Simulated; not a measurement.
# La2TiO4, r2SCAN +U: a self-consistent calculation at fixed positions

Program: an electronic-structure code (development build), plane waves with its own PAW datasets. The cell is a known structure type with other elements put in, at an estimated volume. It was generated, and needn't be a real material.

## Input

Lengths are in Å, energies in eV and positions fractional. Keys for the starting density, mixing and convergence are left out.

```yaml
crystal:
  lattice:
    - [0.0, 4.08931534, 0.0]
    - [4.08931534, 0.0, 0.0]
    - [2.04465716, 2.04465716, -6.36339712]
  atoms:
    - { symbol: La, position: [0.351, 0.351, 0.298] }
    - { symbol: La, position: [0.649, 0.649, 0.702] }
    - { symbol: Ti, position: [0.0, 0.0, 0.0], spin: 1.0 }
    - { symbol: O, position: [0.5, 0.0, 0.0] }
    - { symbol: O, position: [0.0, 0.5, 0.0] }
    - { symbol: O, position: [0.75, 0.25, 0.5] }
    - { symbol: O, position: [0.25, 0.75, 0.5] }
kpoints:
  mp_grid: { grid: [5, 5, 3], shift: [0.5, 0.5, 0.0] }
magnetization:
  spin_polarized: true
scf:
  occupations: { method: fermi_dirac, width: 0.0181 }
hamiltonian:
  pseudopotentials: { kind: paw }
  xc: r2scan
  hubbard:
    projectors: all-electron-ortho-atomic
    sites: [{ species: Ti, l: d, u_eff: 1.93 }]
total_charge: -1
basis:
  ecutwfc: 500
```

## Result

- Free energy: -17306.6052 eV per cell, -2472.3722 eV per atom (its zero depends on the PAW datasets)
- Energy extrapolated to zero smearing: -17306.6051 eV per cell
- Valence electrons: 59
- k-points at the start of the run: 24
- Spin: collinear
- Total spin moment of the cell: about 1.0 μB

Electrons near each atom are the smooth valence density's integral over a sphere (radii in Å: La 1.40, Ti 1.40, O 0.95). The spheres may overlap, only waves up to 11 Å⁻¹ are summed, and the values aren't ionic charges. The spin moments are the program's own, from other spheres that don't overlap.

| Atom | Electrons | Spin moment, μB |
|---|---|---|
| La 1 | 8.33 | 0.02 |
| La 2 | 8.33 | 0.02 |
| Ti 3 | 11.40 | 0.55 |
| O 4 | 5.76 | -0.01 |
| O 5 | 5.76 | -0.01 |
| O 6 | 5.75 | 0.01 |
| O 7 | 5.75 | 0.01 |

Eigenvalues of the Hubbard occupation matrices (spin up; spin down):

- Ti 3 3d: 0.09 0.10 0.20 0.63 0.77; 0.05 0.06 0.09 0.19 0.57

Long-wave Fourier components of the smooth valence density, as its integral over the cell times exp(-iG·r), in electrons:

| h k l | d, Å | Re | Im |
|---|---|---|---|
| 0 0 1 | 6.363 | 5.33 | 0.00 |
| 0 1 1 | 3.893 | 1.93 | 0.00 |
| 1 0 1 | 3.893 | 1.93 | 0.00 |
| 0 1 0 | 3.893 | 1.91 | 0.00 |
| 1 0 0 | 3.893 | 1.91 | 0.00 |
| 0 0 2 | 3.182 | 19.0 | 0.00 |
| 0 1 2 | 2.944 | 14.6 | 0.00 |
| 0 1 -1 | 2.944 | 14.5 | 0.00 |
| 1 0 2 | 2.944 | 14.6 | 0.00 |
| 1 0 -1 | 2.944 | 14.5 | 0.00 |
| 1 1 1 | 2.892 | -2.95 | 0.00 |
| 1 -1 0 | 2.892 | -3.14 | 0.00 |
| 1 -1 1 | 2.632 | 4.75 | 0.00 |
| 1 -1 -1 | 2.632 | 4.75 | 0.00 |

This state isn't known to be the ground state.
